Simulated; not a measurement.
# Sb2Au2Lu2, PBE: a self-consistent calculation at fixed positions

Program: an electronic-structure code (development build), plane waves with its own PAW datasets. The cell is a known structure type with other elements put in, at an estimated volume. It was generated, and needn't be a real material.

## Input

Lengths are in Å, energies in eV and positions fractional. Keys for the starting density, mixing and convergence are left out.

```yaml
crystal:
  lattice:
    - [2.218005, 3.841694, 0.0]
    - [-2.218005, 3.841694, 0.0]
    - [0.0, 0.0, 8.062535]
  atoms:
    - { symbol: Sb, position: [0.3333, 0.3334, 0.25] }
    - { symbol: Sb, position: [0.6666, 0.6667, 0.75] }
    - { symbol: Au, position: [0.3333, 0.3334, 0.75] }
    - { symbol: Au, position: [0.6666, 0.6667, 0.25] }
    - { symbol: Lu, position: [0.0, 0.0, 0.0] }
    - { symbol: Lu, position: [0.0, 0.0, 0.5] }
kpoints:
  mp_grid: { grid: [5, 5, 3], shift: [0.0, 0.0, 0.0] }
magnetization:
  spin_polarized: false
scf:
  occupations: { method: fermi_dirac }
  lower_state_search: "off"
hamiltonian:
  pseudopotentials: { kind: paw }
  xc: pbe
basis:
  ecutwfc: 420
```

## Result

- Free energy: -68735.4995 eV per cell, -11455.9166 eV per atom (its zero depends on the PAW datasets)
- Energy extrapolated to zero smearing: -68735.4484 eV per cell
- Valence electrons: 118
- k-points at the start of the run: 18
- Spin: not polarised

Electrons near each atom are the smooth valence density's integral over a sphere (radii in Å: Sb 1.40, Au 1.40, Lu 1.40). The spheres may overlap, only waves up to 11 Å⁻¹ are summed, and the values aren't ionic charges.

| Atom | Electrons |
|---|---|
| Sb 1 | 13.43 |
| Sb 2 | 13.43 |
| Au 3 | 18.14 |
| Au 4 | 18.14 |
| Lu 5 | 22.76 |
| Lu 6 | 22.76 |

Long-wave Fourier components of the smooth valence density, as its integral over the cell times exp(-iG·r), in electrons:

| h k l | d, Å | Re | Im |
|---|---|---|---|
| 0 0 2 | 4.031 | -10.9 | 0.00 |
| 0 1 0 | 3.842 | 14.1 | 0.01 |
| 1 0 0 | 3.842 | 14.1 | -0.01 |
| 1 1 0 | 3.842 | 14.1 | 0.00 |
| 0 1 1 | 3.468 | 5.54 | 0.00 |
| 0 1 -1 | 3.468 | -5.54 | 0.00 |
| 1 0 1 | 3.468 | 5.54 | 0.00 |
| 1 0 -1 | 3.468 | -5.54 | 0.00 |
| 1 1 1 | 3.468 | -5.54 | 0.00 |
| 1 1 -1 | 3.468 | 5.54 | 0.00 |
| 0 1 2 | 2.781 | 51.8 | -0.01 |
| 0 1 -2 | 2.781 | 51.8 | -0.01 |
| 1 0 2 | 2.781 | 51.8 | 0.01 |
| 1 0 -2 | 2.781 | 51.8 | 0.01 |

This state isn't known to be the ground state.
